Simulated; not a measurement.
# RuF3, PBE +U with spin-orbit coupling: a self-consistent calculation at fixed positions

Program: an electronic-structure code (development build), plane waves with its own PAW datasets. The cell is a known structure type with other elements put in, at an estimated volume. It was generated, and needn't be a real material.

## Input

Lengths are in Å, energies in eV and positions fractional. Keys for the starting density, mixing and convergence are left out.

```yaml
crystal:
  lattice:
    - [4.04437388, 0.0, 0.0]
    - [0.0, 4.04437388, 0.0]
    - [0.0, 0.0, 4.04437388]
  atoms:
    - { symbol: Ru, position: [0.0, 0.0, 0.0] }
    - { symbol: F, position: [0.5, 0.0, 0.0] }
    - { symbol: F, position: [0.0, 0.5, 0.0] }
    - { symbol: F, position: [0.0, 0.0, 0.5] }
kpoints:
  mp_grid: { grid: [5, 5, 5], shift: [0.5, 0.5, 0.5] }
magnetization:
  noncollinear: true
  spin_orbit: true
scf:
  occupations: { method: fermi_dirac }
hamiltonian:
  pseudopotentials: { kind: paw_fr }
  xc: pbe
  hubbard:
    projectors: all-electron-ortho-atomic
    sites: [{ species: Ru, l: d, u: 3.89, j: 0.31 }]
basis:
  ecutwfc: 420
```

## Result

- Free energy: -8300.5204 eV per cell, -2075.1301 eV per atom (its zero depends on the PAW datasets)
- Energy extrapolated to zero smearing: -8300.4877 eV per cell
- Valence electrons: 37
- k-points at the start of the run: 10
- Spin: spinor wavefunctions, with every site's spin moment under 0.01 μB

Electrons near each atom are the smooth valence density's integral over a sphere (radii in Å: Ru 1.40, F 0.96). The spheres may overlap, only waves up to 11 Å⁻¹ are summed, and the values aren't ionic charges.

| Atom | Electrons |
|---|---|
| Ru 1 | 15.08 |
| F 2 | 6.71 |
| F 3 | 6.71 |
| F 4 | 6.71 |

Eigenvalues of the Hubbard occupation matrices (spin and orbital together):

- Ru 1 4d: 0.24 0.24 0.24 0.24 0.67 0.67 0.98 0.98 0.98 0.98

Long-wave Fourier components of the smooth valence density, as its integral over the cell times exp(-iG·r), in electrons:

| h k l | d, Å | Re | Im |
|---|---|---|---|
| 0 0 1 | 4.044 | 17.7 | 0.00 |
| 0 1 0 | 4.044 | 17.7 | 0.00 |
| 1 0 0 | 4.044 | 17.7 | 0.00 |
| 0 1 1 | 2.860 | 3.73 | 0.00 |
| 0 1 -1 | 2.860 | 3.73 | 0.00 |
| 1 0 1 | 2.860 | 3.73 | 0.00 |
| 1 0 -1 | 2.860 | 3.73 | 0.00 |
| 1 1 0 | 2.860 | 3.73 | 0.00 |
| 1 -1 0 | 2.860 | 3.73 | 0.00 |
| 1 1 1 | 2.335 | -6.47 | 0.00 |
| 1 1 -1 | 2.335 | -6.47 | 0.00 |
| 1 -1 1 | 2.335 | -6.47 | 0.00 |
| 1 -1 -1 | 2.335 | -6.47 | 0.00 |
| 0 0 2 | 2.022 | 17.9 | 0.00 |

A later search on this cell and these settings reached a state 117 meV per atom lower, so the state above isn't the ground state.
